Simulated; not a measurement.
# Tb2Ge2P8K2, a composed functional: a self-consistent calculation at fixed positions

Program: an electronic-structure code (development build), plane waves with its own PAW datasets. The cell is a known structure type with other elements put in, at an estimated volume. It was generated, and needn't be a real material.

## Input

Lengths are in Å, energies in eV and positions fractional. Keys for the starting density, mixing and convergence are left out.

```yaml
crystal:
  lattice:
    - [6.316206, 0.0, 0.0]
    - [0.0, 6.486043, 0.0]
    - [-2.599796, 0.0, 8.005144]
  atoms:
    - { symbol: Tb, position: [0.22959, 0.13737, 0.55137] }
    - { symbol: Tb, position: [0.77041, 0.63737, 0.44863] }
    - { symbol: Ge, position: [0.2207, 0.6024, 0.32269] }
    - { symbol: Ge, position: [0.7793, 0.1024, 0.67731] }
    - { symbol: P, position: [0.0145, 0.872, 0.2949] }
    - { symbol: P, position: [0.9855, 0.372, 0.7051] }
    - { symbol: P, position: [0.0279, 0.8633, 0.7226] }
    - { symbol: P, position: [0.9721, 0.3633, 0.2774] }
    - { symbol: P, position: [0.5793, 0.101, 0.8377] }
    - { symbol: P, position: [0.4207, 0.601, 0.1623] }
    - { symbol: P, position: [0.5685, 0.0412, 0.4259] }
    - { symbol: P, position: [0.4315, 0.5412, 0.5741] }
    - { symbol: K, position: [0.2665, 0.117, 0.0638] }
    - { symbol: K, position: [0.7335, 0.617, 0.9362] }
kpoints:
  mp_grid: { grid: [3, 3, 3], shift: [0.5, 0.5, 0.0] }
magnetization:
  spin_polarized: false
scf:
  occupations: { method: methfessel_paxton, width: 0.0873 }
  lower_state_search: "off"
hamiltonian:
  pseudopotentials: { kind: paw }
  xc:
    exchange: { pbe: { weight: 1.0, kappa: 0.822, mu: 0.115 } }
    correlation: pbe
basis:
  ecutwfc: 420
```

## Result

- Free energy: -37011.4723 eV per cell, -2643.6766 eV per atom (its zero depends on the PAW datasets)
- Energy extrapolated to zero smearing: -37011.4535 eV per cell
- Valence electrons: 124
- k-points at the start of the run: 10
- Spin: not polarised

Electrons near each atom are the smooth valence density's integral over a sphere (radii in Å: Tb 1.40, Ge 1.40, P 1.39, K 1.40). The spheres may overlap, only waves up to 11 Å⁻¹ are summed, and the values aren't ionic charges.

| Atom | Electrons |
|---|---|
| Tb 1 | 17.00 |
| Tb 2 | 17.00 |
| Ge 3 | 13.92 |
| Ge 4 | 13.92 |
| P 5 | 4.52 |
| P 6 | 4.52 |
| P 7 | 4.49 |
| P 8 | 4.49 |
| P 9 | 4.49 |
| P 10 | 4.49 |
| P 11 | 4.46 |
| P 12 | 4.46 |
| K 13 | 7.86 |
| K 14 | 7.86 |

Long-wave Fourier components of the smooth valence density, as its integral over the cell times exp(-iG·r), in electrons:

| h k l | d, Å | Re | Im |
|---|---|---|---|
| 0 0 1 | 8.005 | -36.8 | 0.00 |
| 1 0 0 | 6.007 | 8.64 | 0.00 |
| 1 0 -1 | 5.729 | 10.3 | 0.00 |
| 0 1 1 | 5.040 | 19.0 | 21.1 |
| 0 1 -1 | 5.040 | -19.0 | -21.1 |
| 1 1 0 | 4.407 | -13.7 | -6.73 |
| 1 -1 0 | 4.407 | 13.7 | -6.73 |
| 1 1 -1 | 4.294 | 5.80 | -2.36 |
| 1 -1 -1 | 4.294 | -5.80 | -2.36 |
| 1 0 1 | 4.220 | -23.8 | 0.00 |
| 0 0 2 | 4.003 | 8.12 | 0.00 |
| 1 0 -2 | 3.939 | 1.37 | 0.00 |
| 1 1 1 | 3.537 | 7.52 | 2.94 |
| 1 -1 1 | 3.537 | -7.52 | 2.94 |

This state isn't known to be the ground state.
